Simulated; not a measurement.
# Ti4C2S2, r2SCAN: a self-consistent calculation at fixed positions

Program: an electronic-structure code (development build), plane waves with its own PAW datasets. The cell matches entry 9008971 of the Crystallography Open Database, at 0.965 times its volume per atom.

## Input

Lengths are in Å, energies in eV and positions fractional. Keys for the starting density, mixing and convergence are left out.

```yaml
crystal:
  lattice:
    - [3.17157628, 0.0, 0.0]
    - [-1.58578814, 2.7466641, 0.0]
    - [0.0, 0.0, 11.06593593]
  atoms:
    - { symbol: Ti, position: [0.33333, 0.66667, 0.099] }
    - { symbol: Ti, position: [0.66666, 0.33333, 0.599] }
    - { symbol: Ti, position: [0.33333, 0.66667, 0.401] }
    - { symbol: Ti, position: [0.66667, 0.33334, 0.901] }
    - { symbol: C, position: [0.0, 0.0, 0.0] }
    - { symbol: C, position: [0.0, 0.0, 0.5] }
    - { symbol: S, position: [0.66667, 0.33333, 0.25] }
    - { symbol: S, position: [0.33334, 0.66667, 0.75] }
kpoints:
  mp_grid: { grid: [7, 7, 2], shift: [0.0, 0.0, 0.0] }
magnetization:
  spin_polarized: true
scf:
  occupations: { method: fermi_dirac, width: 0.0282 }
hamiltonian:
  pseudopotentials: { kind: paw }
  xc: r2scan
basis:
  ecutwfc: 500
```

## Result

- Free energy: -12343.8476 eV per cell, -1542.9809 eV per atom (its zero depends on the PAW datasets)
- Energy extrapolated to zero smearing: -12343.8434 eV per cell
- Valence electrons: 68
- k-points at the start of the run: 16
- Spin: collinear, with every site's spin moment under 0.01 μB

Electrons near each atom are the smooth valence density's integral over a sphere (radii in Å: Ti 1.40, C 1.06, S 1.32). The spheres may overlap, only waves up to 11 Å⁻¹ are summed, and the values aren't ionic charges.

| Atom | Electrons |
|---|---|
| Ti 1 | 11.43 |
| Ti 2 | 11.43 |
| Ti 3 | 11.43 |
| Ti 4 | 11.43 |
| C 5 | 4.03 |
| C 6 | 4.03 |
| S 7 | 5.71 |
| S 8 | 5.71 |

Long-wave Fourier components of the smooth valence density, as its integral over the cell times exp(-iG·r), in electrons:

| h k l | d, Å | Re | Im |
|---|---|---|---|
| 0 0 2 | 5.533 | 10.6 | 0.00 |
| 0 0 4 | 2.767 | -12.4 | 0.00 |
| 1 0 0 | 2.747 | -11.3 | 0.00 |
| 0 1 0 | 2.747 | -11.3 | 0.00 |
| 1 -1 0 | 2.747 | -11.3 | 0.00 |
| 1 0 1 | 2.666 | -9.62 | 0.00 |
| 1 0 -1 | 2.666 | 9.62 | 0.00 |
| 1 -1 1 | 2.666 | 9.62 | 0.00 |
| 1 -1 -1 | 2.666 | -9.62 | 0.00 |
| 0 1 1 | 2.666 | 9.62 | 0.00 |
| 0 1 -1 | 2.666 | -9.62 | 0.00 |
| 1 0 2 | 2.460 | 1.57 | 0.00 |
| 1 0 -2 | 2.460 | 1.57 | 0.00 |
| 1 -1 2 | 2.460 | 1.57 | 0.00 |

This state isn't known to be the ground state.
